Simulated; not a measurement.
# O6WCa2Ni, PBEsol: a self-consistent calculation at fixed positions

Program: an electronic-structure code (development build), plane waves with its own PAW datasets. The cell is a known structure type with other elements put in, at an estimated volume. It was generated, and needn't be a real material.

## Input

Lengths are in Å, energies in eV and positions fractional. Keys for the starting density, mixing and convergence are left out.

```yaml
crystal:
  lattice:
    - [0.0, 3.903592, 3.903592]
    - [3.903592, 0.0, 3.903592]
    - [3.903592, 3.903592, 0.0]
  atoms:
    - { symbol: O, position: [0.75, 0.25, 0.25] }
    - { symbol: O, position: [0.25, 0.75, 0.25] }
    - { symbol: O, position: [0.25, 0.75, 0.75] }
    - { symbol: O, position: [0.75, 0.25, 0.75] }
    - { symbol: O, position: [0.25, 0.25, 0.75] }
    - { symbol: O, position: [0.75, 0.75, 0.25] }
    - { symbol: W, position: [0.0, 0.0, 0.0] }
    - { symbol: Ca, position: [0.25, 0.25, 0.25] }
    - { symbol: Ca, position: [0.75, 0.75, 0.75] }
    - { symbol: Ni, position: [0.5, 0.5, 0.5] }
kpoints:
  mp_grid: { grid: [4, 4, 4], shift: [0.0, 0.0, 0.0] }
magnetization:
  spin_polarized: false
scf:
  occupations: { method: fermi_dirac }
  lower_state_search: "off"
hamiltonian:
  pseudopotentials: { kind: paw }
  xc: pbesol
basis:
  ecutwfc: 420
```

## Result

- Free energy: -23020.8369 eV per cell, -2302.0837 eV per atom (its zero depends on the PAW datasets)
- Energy extrapolated to zero smearing: -23020.7537 eV per cell
- Valence electrons: 88
- k-points at the start of the run: 8
- Spin: not polarised

Electrons near each atom are the smooth valence density's integral over a sphere (radii in Å: O 0.95, W 1.40, Ca 1.40, Ni 1.38). The spheres may overlap, only waves up to 11 Å⁻¹ are summed, and the values aren't ionic charges.

| Atom | Electrons |
|---|---|
| O 1 | 5.70 |
| O 2 | 5.70 |
| O 3 | 5.70 |
| O 4 | 5.70 |
| O 5 | 5.70 |
| O 6 | 5.70 |
| W 7 | 13.34 |
| Ca 8 | 8.32 |
| Ca 9 | 8.32 |
| Ni 10 | 18.44 |

Long-wave Fourier components of the smooth valence density, as its integral over the cell times exp(-iG·r), in electrons:

| h k l | d, Å | Re | Im |
|---|---|---|---|
| 0 0 1 | 4.508 | -5.59 | 0.00 |
| 0 1 0 | 4.508 | -5.59 | 0.00 |
| 1 0 0 | 4.508 | -5.59 | 0.00 |
| 1 1 1 | 4.508 | -5.59 | 0.00 |
| 0 1 1 | 3.904 | 20.8 | 0.00 |
| 1 0 1 | 3.904 | 20.8 | 0.00 |
| 1 1 0 | 3.904 | 20.8 | 0.00 |
| 0 1 -1 | 2.760 | 21.3 | 0.00 |
| 1 0 -1 | 2.760 | 21.3 | 0.00 |
| 1 1 2 | 2.760 | 21.3 | 0.00 |
| 1 2 1 | 2.760 | 21.3 | 0.00 |
| 1 -1 0 | 2.760 | 21.3 | 0.00 |
| 2 1 1 | 2.760 | 21.3 | 0.00 |
| 0 1 2 | 2.354 | -6.63 | 0.00 |

This state isn't known to be the ground state.
